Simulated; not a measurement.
# Er3GeCo, r2SCAN with spin-orbit coupling: a self-consistent calculation at fixed positions

Program: an electronic-structure code (development build), plane waves with its own PAW datasets. The cell is a known structure type with other elements put in, at an estimated volume. It was generated, and needn't be a real material.

## Input

Lengths are in Å, energies in eV and positions fractional. Keys for the starting density, mixing and convergence are left out.

```yaml
crystal:
  lattice:
    - [4.852775, 0.0, 0.0]
    - [0.0, 4.852775, 0.0]
    - [0.0, 0.0, 4.852775]
  atoms:
    - { symbol: Er, position: [0.5, 0.0, 0.0], spin: 3, spin_axis: [0.0, 0.0, 1.0] }
    - { symbol: Er, position: [0.0, 0.5, 0.0], spin: -3, spin_axis: [0.0, 0.0, 1.0] }
    - { symbol: Er, position: [0.0, 0.0, 0.5], spin: 3, spin_axis: [0.0, 0.0, 1.0] }
    - { symbol: Ge, position: [0.5, 0.5, 0.5] }
    - { symbol: Co, position: [0.0, 0.0, 0.0], spin: -3, spin_axis: [0.0, 0.0, 1.0] }
kpoints:
  mp_grid: { grid: [4, 4, 4], shift: [0.0, 0.0, 0.0] }
magnetization:
  noncollinear: true
  spin_orbit: true
scf:
  occupations: { method: fermi_dirac }
hamiltonian:
  pseudopotentials: { kind: paw_fr }
  xc: r2scan
basis:
  ecutwfc: 500
```

## Result

- Free energy: -45663.0124 eV per cell, -9132.6025 eV per atom (its zero depends on the PAW datasets)
- Energy extrapolated to zero smearing: -45662.9334 eV per cell
- Valence electrons: 97
- k-points at the start of the run: 27
- Spin: spinor wavefunctions
- Total spin moment of the cell: about (0.0, 0.0, 3.0) μB

Electrons near each atom are the smooth valence density's integral over a sphere (radii in Å: Er 1.40, Ge 1.40, Co 1.39). The spheres may overlap, only waves up to 11 Å⁻¹ are summed, and the values aren't ionic charges. The spin moments are the program's own, under a smooth weight round each atom that overlaps its neighbours', so an atom can show some of a neighbour's spin and they needn't add up to the total.

| Atom | Electrons | Spin moment (x, y, z), μB |
|---|---|---|
| Er 1 | 20.09 | 0.00, 0.00, 2.76 |
| Er 2 | 20.10 | 0.00, 0.00, -2.72 |
| Er 3 | 20.09 | 0.00, 0.00, 2.75 |
| Ge 4 | 12.77 | 0.00, 0.00, 0.00 |
| Co 5 | 17.61 | 0.00, 0.00, 0.01 |

Long-wave Fourier components of the smooth valence density, as its integral over the cell times exp(-iG·r), in electrons:

| h k l | d, Å | Re | Im |
|---|---|---|---|
| 0 0 1 | 4.853 | 21.4 | 0.00 |
| 0 1 0 | 4.853 | 21.4 | 0.00 |
| 1 0 0 | 4.853 | 21.4 | 0.00 |
| 0 1 1 | 3.431 | 8.51 | 0.00 |
| 0 1 -1 | 3.431 | 8.51 | 0.00 |
| 1 0 1 | 3.431 | 8.54 | 0.00 |
| 1 0 -1 | 3.431 | 8.54 | 0.00 |
| 1 1 0 | 3.431 | 8.51 | 0.00 |
| 1 -1 0 | 3.431 | 8.51 | 0.00 |
| 1 1 1 | 2.802 | -38.2 | 0.00 |
| 1 1 -1 | 2.802 | -38.2 | 0.00 |
| 1 -1 1 | 2.802 | -38.2 | 0.00 |
| 1 -1 -1 | 2.802 | -38.2 | 0.00 |
| 0 0 2 | 2.426 | 56.4 | 0.00 |

This state isn't known to be the ground state. An open f shell has many self-consistent states, and a run often ends in a higher one.
